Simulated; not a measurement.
# Cd4Au4Eu4, PBE: a self-consistent calculation at fixed positions

Program: an electronic-structure code (development build), plane waves with its own PAW datasets. The cell is strained, with displaced atoms. It was generated, and needn't be a real material.

## Input

Lengths are in Å, energies in eV and positions fractional. Keys for the starting density, mixing and convergence are left out.

```yaml
crystal:
  lattice:
    - [7.746051, -0.016336, -0.035607]
    - [-0.009747, 4.578392, 0.020885]
    - [-0.041425, 0.040723, 8.961652]
  atoms:
    - { symbol: Cd, position: [0.140872, 0.265003, 0.065466] }
    - { symbol: Cd, position: [0.355112, 0.7502, 0.559047] }
    - { symbol: Cd, position: [0.641186, 0.255308, 0.435649] }
    - { symbol: Cd, position: [0.858749, 0.752091, 0.936729] }
    - { symbol: Au, position: [0.274203, 0.238753, 0.375941] }
    - { symbol: Au, position: [0.240843, 0.762579, 0.870482] }
    - { symbol: Au, position: [0.76218, 0.244497, 0.126786] }
    - { symbol: Au, position: [0.736199, 0.745071, 0.624772] }
    - { symbol: Eu, position: [0.033232, 0.241209, 0.684641] }
    - { symbol: Eu, position: [0.462888, 0.747358, 0.175216] }
    - { symbol: Eu, position: [0.534996, 0.240988, 0.819731] }
    - { symbol: Eu, position: [0.9643, 0.763079, 0.318952] }
kpoints:
  mp_grid: { grid: [3, 4, 2], shift: [0.0, 0.0, 0.0] }
magnetization:
  spin_polarized: false
scf:
  occupations: { method: fermi_dirac }
  lower_state_search: "off"
hamiltonian:
  pseudopotentials: { kind: paw }
  xc: pbe
basis:
  ecutwfc: 420
```

## Result

- Free energy: -120661.7775 eV per cell, -10055.1481 eV per atom (its zero depends on the PAW datasets)
- Energy extrapolated to zero smearing: -120659.9508 eV per cell
- Valence electrons: 224
- k-points at the start of the run: 14
- Spin: not polarised

Electrons near each atom are the smooth valence density's integral over a sphere (radii in Å: Cd 1.40, Au 1.40, Eu 1.40). The spheres may overlap, only waves up to 11 Å⁻¹ are summed, and the values aren't ionic charges.

| Atom | Electrons |
|---|---|
| Cd 1 | 18.72 |
| Cd 2 | 18.74 |
| Cd 3 | 18.74 |
| Cd 4 | 18.73 |
| Au 5 | 17.82 |
| Au 6 | 17.81 |
| Au 7 | 17.81 |
| Au 8 | 17.81 |
| Eu 9 | 14.66 |
| Eu 10 | 14.66 |
| Eu 11 | 14.66 |
| Eu 12 | 14.66 |

Long-wave Fourier components of the smooth valence density, as its integral over the cell times exp(-iG·r), in electrons:

| h k l | d, Å | Re | Im |
|---|---|---|---|
| 0 0 1 | 8.961 | 0.07 | -0.19 |
| 1 0 0 | 7.746 | -1.41 | -0.09 |
| 1 0 -1 | 5.887 | 22.0 | -0.46 |
| 1 0 1 | 5.834 | 22.3 | 1.13 |
| 0 1 0 | 4.578 | 2.76 | 0.07 |
| 0 0 2 | 4.481 | 12.9 | 0.33 |
| 0 1 1 | 4.092 | -22.9 | 0.72 |
| 0 1 -1 | 4.062 | 22.0 | -0.97 |
| 1 -1 0 | 3.949 | -0.05 | -1.82 |
| 1 1 0 | 3.934 | 1.28 | -0.02 |
| 1 0 -2 | 3.894 | -15.4 | 1.15 |
| 2 0 0 | 3.873 | -26.6 | 2.77 |
| 1 0 2 | 3.863 | 12.4 | -1.50 |
| 1 -1 -1 | 3.630 | -0.60 | 3.95 |

This state isn't known to be the ground state.
